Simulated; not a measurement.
# La, r2SCAN: a self-consistent calculation at fixed positions

Program: an electronic-structure code (development build), plane waves with its own PAW datasets. The system is an isolated atom, molecule or cluster in a periodic box.

## Input

Lengths are in Å, energies in eV and positions fractional. Keys for the starting density, mixing and convergence are left out.

```yaml
crystal:
  lattice:
    - [11.188051, 0.0, 0.0]
    - [0.0, 11.554576, 0.0]
    - [0.0, 0.0, 10.234886]
  atoms:
    - { symbol: La, position: [0.069895, 0.542132, 0.435762] }
kpoints:
  mp_grid: { grid: [1, 1, 1], shift: [0.0, 0.0, 0.0] }
magnetization:
  spin_polarized: false
scf:
  occupations: { method: gaussian, width: 0.0834 }
  lower_state_search: "off"
hamiltonian:
  pseudopotentials: { kind: paw }
  xc: r2scan
basis:
  ecutwfc: 500
```

## Result

- Free energy: -6259.8325 eV per cell, -6259.8325 eV per atom (its zero depends on the PAW datasets)
- Energy extrapolated to zero smearing: -6259.7951 eV per cell
- Valence electrons: 11
- k-points at the start of the run: 1
- Spin: not polarised

Electrons near each atom are the smooth valence density's integral over a sphere (radii in Å: La 1.40). The spheres may overlap, only waves up to 11 Å⁻¹ are summed, and the values aren't ionic charges.

| Atom | Electrons |
|---|---|
| La 1 | 8.01 |

Long-wave Fourier components of the smooth valence density, as its integral over the cell times exp(-iG·r), in electrons:

| h k l | d, Å | Re | Im |
|---|---|---|---|
| 0 1 0 | 11.555 | -9.62 | 2.61 |
| 1 0 0 | 11.188 | 8.93 | -4.20 |
| 0 0 1 | 10.235 | -8.89 | -3.80 |
| 1 1 0 | 8.038 | -6.88 | 5.84 |
| 1 -1 0 | 8.038 | -8.89 | 1.57 |
| 0 1 1 | 7.661 | 8.77 | 1.23 |
| 0 1 -1 | 7.661 | 6.95 | -5.49 |
| 1 0 1 | 7.552 | -8.76 | 0.31 |
| 1 0 -1 | 7.552 | -5.83 | 6.54 |
| 1 1 1 | 6.321 | 7.73 | -2.39 |
| 1 1 -1 | 6.321 | 3.61 | -7.24 |
| 1 -1 1 | 6.321 | 7.88 | 1.84 |
| 1 -1 -1 | 6.321 | 6.78 | -4.42 |
| 0 2 0 | 5.777 | 6.73 | -3.93 |

This state isn't known to be the ground state.
